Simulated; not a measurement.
# P2K4Be, PBE: a self-consistent calculation at fixed positions

Program: an electronic-structure code (development build), plane waves with its own PAW datasets. The cell matches entry 8104383 of the Crystallography Open Database, at 1.005 times its volume per atom.

## Input

Lengths are in Å, energies in eV and positions fractional. Keys for the starting density, mixing and convergence are left out.

```yaml
crystal:
  lattice:
    - [5.596789, 0.0, 0.0]
    - [-2.798395, 4.846962, 0.0]
    - [0.0, -3.231305, 8.390507]
  atoms:
    - { symbol: P, position: [0.07885, 0.1577, 0.23655] }
    - { symbol: P, position: [0.92115, 0.8423, 0.76345] }
    - { symbol: K, position: [0.37662, 0.75324, 0.12986] }
    - { symbol: K, position: [0.62338, 0.24676, 0.87014] }
    - { symbol: K, position: [0.20862, 0.41724, 0.62586] }
    - { symbol: K, position: [0.79138, 0.58276, 0.37414] }
    - { symbol: Be, position: [0.0, 0.0, 0.0] }
kpoints:
  mp_grid: { grid: [4, 4, 2], shift: [0.0, 0.0, 0.5] }
magnetization:
  spin_polarized: false
scf:
  occupations: { method: fermi_dirac }
  lower_state_search: "off"
hamiltonian:
  pseudopotentials: { kind: paw }
  xc: pbe
basis:
  ecutwfc: 420
```

## Result

- Free energy: -7758.0301 eV per cell, -1108.2900 eV per atom (its zero depends on the PAW datasets)
- Energy extrapolated to zero smearing: -7758.0299 eV per cell
- Valence electrons: 48
- k-points at the start of the run: 10
- Spin: not polarised

Electrons near each atom are the smooth valence density's integral over a sphere (radii in Å: P 1.39, K 1.40, Be 1.31). The spheres may overlap, only waves up to 11 Å⁻¹ are summed, and the values aren't ionic charges.

| Atom | Electrons |
|---|---|
| P 1 | 4.46 |
| P 2 | 4.46 |
| K 3 | 7.85 |
| K 4 | 7.85 |
| K 5 | 7.84 |
| K 6 | 7.84 |
| Be 7 | 2.19 |

Long-wave Fourier components of the smooth valence density, as its integral over the cell times exp(-iG·r), in electrons:

| h k l | d, Å | Re | Im |
|---|---|---|---|
| 0 0 1 | 8.390 | 2.23 | 0.00 |
| 0 1 -1 | 4.760 | 1.47 | 0.00 |
| 1 0 0 | 4.760 | 1.47 | 0.00 |
| 1 -1 0 | 4.760 | 1.47 | 0.00 |
| 1 -1 1 | 4.523 | -6.31 | 0.00 |
| 0 1 0 | 4.523 | -6.31 | 0.00 |
| 1 0 -1 | 4.523 | -6.31 | 0.00 |
| 0 0 2 | 4.195 | -6.44 | 0.00 |
| 1 -1 -1 | 3.840 | -7.41 | 0.00 |
| 0 1 -2 | 3.840 | -7.41 | 0.00 |
| 1 0 1 | 3.840 | -7.41 | 0.00 |
| 0 1 1 | 3.492 | 16.4 | 0.00 |
| 1 -1 2 | 3.492 | 16.4 | 0.00 |
| 1 0 -2 | 3.492 | 16.4 | 0.00 |

This state isn't known to be the ground state.
